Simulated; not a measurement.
# Ca4Si6Ag2, a composed functional: a self-consistent calculation at fixed positions

Program: an electronic-structure code (development build), plane waves with its own PAW datasets. The cell is a slab in vacuum. It was generated, and needn't be a real material.

## Input

Lengths are in Å, energies in eV and positions fractional. Keys for the starting density, mixing and convergence are left out.

```yaml
crystal:
  lattice:
    - [8.325457, 0.0, 0.0]
    - [2.123377, -5.894065, 0.0]
    - [0.0, 0.0, 14.799706]
  atoms:
    - { symbol: Ca, position: [0.750433, 0.428644, 0.273595] }
    - { symbol: Ca, position: [0.943489, 0.785613, 0.098083] }
    - { symbol: Ca, position: [0.244329, 0.42129, 0.27342] }
    - { symbol: Ca, position: [0.41333, 0.825825, 0.091053] }
    - { symbol: Si, position: [0.043661, 0.210823, 0.101979] }
    - { symbol: Si, position: [0.640826, 0.974601, 0.279035] }
    - { symbol: Si, position: [0.771546, 0.385106, 0.059856] }
    - { symbol: Si, position: [0.937089, 0.868444, 0.309462] }
    - { symbol: Si, position: [0.113458, 0.986113, 0.263097] }
    - { symbol: Si, position: [0.592634, 0.222568, 0.131001] }
    - { symbol: Ag, position: [0.231236, 0.388256, 0.06257] }
    - { symbol: Ag, position: [0.418381, 0.810991, 0.320863] }
kpoints:
  mp_grid: { grid: [3, 3, 1], shift: [0.0, 0.5, 0.0] }
magnetization:
  spin_polarized: false
scf:
  occupations: { method: fermi_dirac }
  lower_state_search: "off"
hamiltonian:
  pseudopotentials: { kind: paw }
  xc: { exchange: { b88: 0.37, slater: 0.63 }, correlation: pbe }
basis:
  ecutwfc: 420
```

## Result

- Free energy: -25731.1502 eV per cell, -2144.2625 eV per atom (its zero depends on the PAW datasets)
- Energy extrapolated to zero smearing: -25731.0399 eV per cell
- Valence electrons: 102
- k-points at the start of the run: 5
- Spin: not polarised

Electrons near each atom are the smooth valence density's integral over a sphere (radii in Å: Ca 1.40, Si 1.40, Ag 1.40). The spheres may overlap, only waves up to 11 Å⁻¹ are summed, and the values aren't ionic charges.

| Atom | Electrons |
|---|---|
| Ca 1 | 8.39 |
| Ca 2 | 8.41 |
| Ca 3 | 8.33 |
| Ca 4 | 8.29 |
| Si 5 | 3.45 |
| Si 6 | 3.18 |
| Si 7 | 3.29 |
| Si 8 | 3.55 |
| Si 9 | 3.53 |
| Si 10 | 3.14 |
| Ag 11 | 18.15 |
| Ag 12 | 18.08 |

Long-wave Fourier components of the smooth valence density, as its integral over the cell times exp(-iG·r), in electrons:

| h k l | d, Å | Re | Im |
|---|---|---|---|
| 0 0 1 | 14.800 | 29.1 | -71.5 |
| 1 0 0 | 7.833 | -7.85 | -21.8 |
| 0 0 2 | 7.400 | -14.7 | -14.8 |
| 1 0 1 | 6.923 | -2.65 | -2.16 |
| 1 0 -1 | 6.923 | 20.6 | -19.6 |
| 0 1 0 | 5.894 | -8.80 | 7.75 |
| 1 1 0 | 5.735 | -7.29 | -5.19 |
| 0 1 1 | 5.476 | -1.10 | -6.99 |
| 0 1 -1 | 5.476 | -20.0 | -13.1 |
| 1 0 2 | 5.379 | 3.75 | -19.0 |
| 1 0 -2 | 5.379 | 13.9 | 5.80 |
| 1 1 1 | 5.348 | -19.0 | 14.7 |
| 1 1 -1 | 5.348 | -1.93 | 12.4 |
| 0 0 3 | 4.933 | 27.3 | -12.7 |

This state isn't known to be the ground state.
